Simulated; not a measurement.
# Zr2Zn4, r2SCAN: a self-consistent calculation at fixed positions

Program: an electronic-structure code (development build), plane waves with its own PAW datasets. The cell is a known structure type with other elements put in, at an estimated volume. It was generated, and needn't be a real material.

## Input

Lengths are in Å, energies in eV and positions fractional. Keys for the starting density, mixing and convergence are left out.

```yaml
crystal:
  lattice:
    - [0.0, 3.545222, 3.545222]
    - [3.545222, 0.0, 3.545222]
    - [3.545222, 3.545222, 0.0]
  atoms:
    - { symbol: Zr, position: [0.0, 0.0, 0.0] }
    - { symbol: Zr, position: [0.25, 0.25, 0.25] }
    - { symbol: Zn, position: [0.625, 0.625, 0.625] }
    - { symbol: Zn, position: [0.125, 0.625, 0.625] }
    - { symbol: Zn, position: [0.625, 0.625, 0.125] }
    - { symbol: Zn, position: [0.625, 0.125, 0.625] }
kpoints:
  mp_grid: { grid: [5, 5, 5], shift: [0.0, 0.0, 0.0] }
magnetization:
  spin_polarized: false
scf:
  occupations: { method: cold, width: 0.0329 }
  lower_state_search: "off"
hamiltonian:
  pseudopotentials: { kind: paw }
  xc: r2scan
basis:
  ecutwfc: 500
```

## Result

- Free energy: -21694.2943 eV per cell, -3615.7157 eV per atom (its zero depends on the PAW datasets)
- Energy extrapolated to zero smearing: -21694.2928 eV per cell
- Valence electrons: 72
- k-points at the start of the run: 10
- Spin: not polarised

Electrons near each atom are the smooth valence density's integral over a sphere (radii in Å: Zr 1.40, Zn 1.40). The spheres may overlap, only waves up to 11 Å⁻¹ are summed, and the values aren't ionic charges.

| Atom | Electrons |
|---|---|
| Zr 1 | 10.01 |
| Zr 2 | 10.01 |
| Zn 3 | 11.80 |
| Zn 4 | 11.80 |
| Zn 5 | 11.80 |
| Zn 6 | 11.80 |

Long-wave Fourier components of the smooth valence density, as its integral over the cell times exp(-iG·r), in electrons:

| h k l | d, Å | Re | Im |
|---|---|---|---|
| 0 0 1 | 4.094 | -5.84 | 5.84 |
| 0 1 0 | 4.094 | -5.84 | 5.84 |
| 1 0 0 | 4.094 | -5.84 | 5.84 |
| 1 1 1 | 4.094 | -5.84 | -5.84 |
| 0 1 -1 | 2.507 | 9.18 | 0.00 |
| 1 0 -1 | 2.507 | 9.18 | 0.00 |
| 1 1 2 | 2.507 | 9.18 | 0.00 |
| 1 2 1 | 2.507 | 9.18 | 0.00 |
| 1 -1 0 | 2.507 | 9.18 | 0.00 |
| 2 1 1 | 2.507 | 9.18 | 0.00 |
| 0 1 2 | 2.138 | 13.1 | 13.1 |
| 0 2 1 | 2.138 | 13.1 | 13.1 |
| 1 0 2 | 2.138 | 13.1 | 13.1 |
| 1 1 -1 | 2.138 | 13.1 | -13.1 |

This state isn't known to be the ground state.
